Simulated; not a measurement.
# Hg6Sc2, PBE0: a self-consistent calculation at fixed positions

Program: an electronic-structure code (development build), plane waves with its own PAW datasets. The cell is strained, with displaced atoms. It was generated, and needn't be a real material.

## Input

Lengths are in Å, energies in eV and positions fractional. Keys for the starting density, mixing and convergence are left out.

```yaml
crystal:
  lattice:
    - [6.319483, -0.022445, 0.012834]
    - [-3.179179, 5.342659, 0.080607]
    - [0.009596, 0.075132, 4.747916]
  atoms:
    - { symbol: Hg, position: [0.811454, 0.663361, 0.242624] }
    - { symbol: Hg, position: [0.13074, 0.792888, 0.785515] }
    - { symbol: Hg, position: [0.369905, 0.178891, 0.20671] }
    - { symbol: Hg, position: [0.181062, 0.336394, 0.732711] }
    - { symbol: Hg, position: [0.87302, 0.184562, 0.251013] }
    - { symbol: Hg, position: [0.617997, 0.802704, 0.740746] }
    - { symbol: Sc, position: [0.352324, 0.711677, 0.271728] }
    - { symbol: Sc, position: [0.749327, 0.30277, 0.770928] }
kpoints:
  mp_grid: { grid: [2, 2, 3], shift: [0, 0, 0] }
magnetization:
  spin_polarized: false
scf:
  occupations: { method: fermi_dirac, width: 0.0115 }
hamiltonian:
  pseudopotentials: { kind: paw }
  xc: pbe0
basis:
  ecutwfc: 420
```

## Result

The hybrid ran on the mesh above. Its free energy and density were then corrected to a 4×4×4 mesh, by adding the change that a PBE run showed between the two meshes.

- Free energy: -87155.6710 eV per cell, -10894.4589 eV per atom (its zero depends on the PAW datasets)
- Valence electrons: 142
- k-points at the start of the run: 8
- Spin: not polarised

Electrons near each atom are the smooth valence density's integral over a sphere (radii in Å: Hg 1.40, Sc 1.40). The spheres may overlap, only waves up to 11 Å⁻¹ are summed, and the values aren't ionic charges.

| Atom | Electrons |
|---|---|
| Hg 1 | 18.71 |
| Hg 2 | 18.77 |
| Hg 3 | 18.70 |
| Hg 4 | 18.79 |
| Hg 5 | 18.81 |
| Hg 6 | 18.81 |
| Sc 7 | 9.52 |
| Sc 8 | 9.65 |

Long-wave Fourier components of the smooth valence density, as its integral over the cell times exp(-iG·r), in electrons:

| h k l | d, Å | Re | Im |
|---|---|---|---|
| 1 -1 0 | 5.453 | 3.24 | 5.46 |
| 1 0 0 | 5.418 | 7.52 | 0.93 |
| 0 1 0 | 5.329 | 1.61 | 1.76 |
| 0 0 1 | 4.746 | 5.89 | 0.10 |
| 1 0 1 | 3.606 | 14.3 | 1.37 |
| 1 -1 -1 | 3.603 | 14.9 | -5.98 |
| 0 1 1 | 3.602 | -11.8 | -5.00 |
| 1 -1 1 | 3.558 | -17.4 | -13.9 |
| 1 0 -1 | 3.535 | -13.6 | -5.18 |
| 0 1 -1 | 3.489 | 16.6 | 2.72 |
| 2 -1 0 | 3.160 | -14.8 | -2.80 |
| 1 -2 0 | 3.107 | -15.6 | -0.95 |
| 1 1 0 | 3.087 | -13.6 | -6.09 |
| 2 -2 0 | 2.727 | -33.8 | 0.40 |

This state isn't known to be the ground state.
